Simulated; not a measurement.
# Ge2Ce2Cu2, PBE: a self-consistent calculation at fixed positions

Program: an electronic-structure code (development build), plane waves with its own PAW datasets. The cell is strained, with displaced atoms. It was generated, and needn't be a real material.

## Input

Lengths are in Å, energies in eV and positions fractional. Keys for the starting density, mixing and convergence are left out.

```yaml
crystal:
  lattice:
    - [2.080684, 3.697008, 0.030882]
    - [-2.352618, 3.854009, 0.004495]
    - [0.048515, 0.037552, 7.595257]
  atoms:
    - { symbol: Ge, position: [0.346786, 0.32388, 0.248145] }
    - { symbol: Ge, position: [0.65997, 0.673388, 0.750727] }
    - { symbol: Ce, position: [0.999989, 0.992502, 0.007159] }
    - { symbol: Ce, position: [0.003528, 0.001544, 0.499705] }
    - { symbol: Cu, position: [0.336828, 0.335172, 0.741417] }
    - { symbol: Cu, position: [0.664047, 0.67208, 0.255051] }
kpoints:
  mp_grid: { grid: [5, 5, 3], shift: [0.0, 0.5, 0.5] }
magnetization:
  spin_polarized: true
scf:
  occupations: { method: fermi_dirac }
hamiltonian:
  pseudopotentials: { kind: paw }
  xc: pbe
basis:
  ecutwfc: 420
```

## Result

- Free energy: -34994.9405 eV per cell, -5832.4901 eV per atom (its zero depends on the PAW datasets)
- Energy extrapolated to zero smearing: -34994.7371 eV per cell
- Valence electrons: 90
- k-points at the start of the run: 38
- Spin: collinear
- Total spin moment of the cell: about 1.7 μB

Electrons near each atom are the smooth valence density's integral over a sphere (radii in Å: Ge 1.40, Ce 1.40, Cu 1.40). The spheres may overlap, only waves up to 11 Å⁻¹ are summed, and the values aren't ionic charges. The spin moments are the program's own, from other spheres that don't overlap.

| Atom | Electrons | Spin moment, μB |
|---|---|---|
| Ge 1 | 13.08 | -0.02 |
| Ge 2 | 13.04 | -0.02 |
| Ce 3 | 9.34 | 0.72 |
| Ce 4 | 9.35 | 0.72 |
| Cu 5 | 18.55 | 0.01 |
| Cu 6 | 18.57 | 0.01 |

Long-wave Fourier components of the smooth valence density, as its integral over the cell times exp(-iG·r), in electrons:

| h k l | d, Å | Re | Im |
|---|---|---|---|
| 0 0 1 | 7.595 | -1.35 | -0.49 |
| 0 1 0 | 3.940 | -12.7 | 0.52 |
| 0 0 2 | 3.797 | -40.9 | -1.43 |
| 1 1 0 | 3.768 | -13.8 | 0.64 |
| 1 0 0 | 3.702 | -16.0 | 0.16 |
| 0 1 -1 | 3.506 | -7.64 | 1.59 |
| 0 1 1 | 3.489 | 8.77 | -0.50 |
| 1 1 1 | 3.389 | -7.95 | 0.39 |
| 1 1 -1 | 3.362 | 9.04 | -0.01 |
| 1 0 1 | 3.349 | 9.49 | 0.39 |
| 1 0 -1 | 3.307 | -8.35 | 0.30 |
| 0 1 -2 | 2.743 | 31.9 | -0.22 |
| 0 1 2 | 2.726 | 27.1 | -0.07 |
| 1 1 2 | 2.689 | 32.0 | -0.38 |

This state isn't known to be the ground state. An open f shell has many self-consistent states, and a run often ends in a higher one.
